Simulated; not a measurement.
# C2B4Ho4, a composed functional: a self-consistent calculation at fixed positions

Program: an electronic-structure code (development build), plane waves with its own PAW datasets. The cell is a known structure type with other elements put in, then strained and with its atoms displaced. It was generated, and needn't be a real material.

## Input

Lengths are in Å, energies in eV and positions fractional. Keys for the starting density, mixing and convergence are left out.

```yaml
crystal:
  lattice:
    - [5.076814, 0.0004, -0.040463]
    - [0.0004, 4.828923, -0.0175]
    - [-0.069465, -0.030042, 8.335858]
  atoms:
    - { symbol: C, position: [0.98796, 0.527779, 0.227558] }
    - { symbol: C, position: [0.508665, 0.998756, 0.783651] }
    - { symbol: B, position: [0.233914, 0.537567, 0.025935] }
    - { symbol: B, position: [0.50952, 0.749453, 0.955568] }
    - { symbol: B, position: [0.738359, 0.551666, 0.029503] }
    - { symbol: B, position: [0.517231, 0.259707, 0.948106] }
    - { symbol: Ho, position: [0.014596, 0.007946, 0.480183] }
    - { symbol: Ho, position: [0.50874, 0.470603, 0.497147] }
    - { symbol: Ho, position: [0.514889, 0.005947, 0.202719] }
    - { symbol: Ho, position: [0.970225, 0.467696, 0.804032] }
kpoints:
  mp_grid: { grid: [4, 4, 2], shift: [0.5, 0.0, 0.5] }
magnetization:
  spin_polarized: false
scf:
  occupations: { method: fermi_dirac }
  lower_state_search: "off"
hamiltonian:
  pseudopotentials: { kind: paw }
  xc: { exchange: { b88: 0.55, slater: 0.45 }, correlation: pbesol }
basis:
  ecutwfc: 420
```

## Result

- Free energy: -45946.8113 eV per cell, -4594.6811 eV per atom (its zero depends on the PAW datasets)
- Energy extrapolated to zero smearing: -45945.4828 eV per cell
- Valence electrons: 104
- k-points at the start of the run: 16
- Spin: not polarised

Electrons near each atom are the smooth valence density's integral over a sphere (radii in Å: C 1.06, B 1.15, Ho 1.40). The spheres may overlap, only waves up to 11 Å⁻¹ are summed, and the values aren't ionic charges.

| Atom | Electrons |
|---|---|
| C 1 | 3.18 |
| C 2 | 3.33 |
| B 3 | 2.62 |
| B 4 | 3.02 |
| B 5 | 2.93 |
| B 6 | 2.67 |
| Ho 7 | 18.91 |
| Ho 8 | 18.91 |
| Ho 9 | 19.03 |
| Ho 10 | 19.12 |

Long-wave Fourier components of the smooth valence density, as its integral over the cell times exp(-iG·r), in electrons:

| h k l | d, Å | Re | Im |
|---|---|---|---|
| 0 0 1 | 8.335 | -14.8 | -2.40 |
| 1 0 0 | 5.076 | -4.74 | 5.11 |
| 0 1 0 | 4.829 | -3.71 | -6.33 |
| 1 0 -1 | 4.367 | -1.72 | -19.5 |
| 1 0 1 | 4.304 | -4.86 | 24.3 |
| 0 1 -1 | 4.191 | -7.58 | 29.5 |
| 0 0 2 | 4.167 | 7.39 | 7.04 |
| 0 1 1 | 4.165 | -1.26 | -21.9 |
| 1 1 0 | 3.499 | -4.67 | -3.60 |
| 1 -1 0 | 3.499 | -5.83 | -3.53 |
| 1 0 -2 | 3.247 | -1.49 | -20.3 |
| 1 1 -1 | 3.245 | -44.3 | -0.29 |
| 1 -1 -1 | 3.233 | -37.2 | 6.24 |
| 1 -1 1 | 3.219 | -37.7 | 2.30 |

This state isn't known to be the ground state.
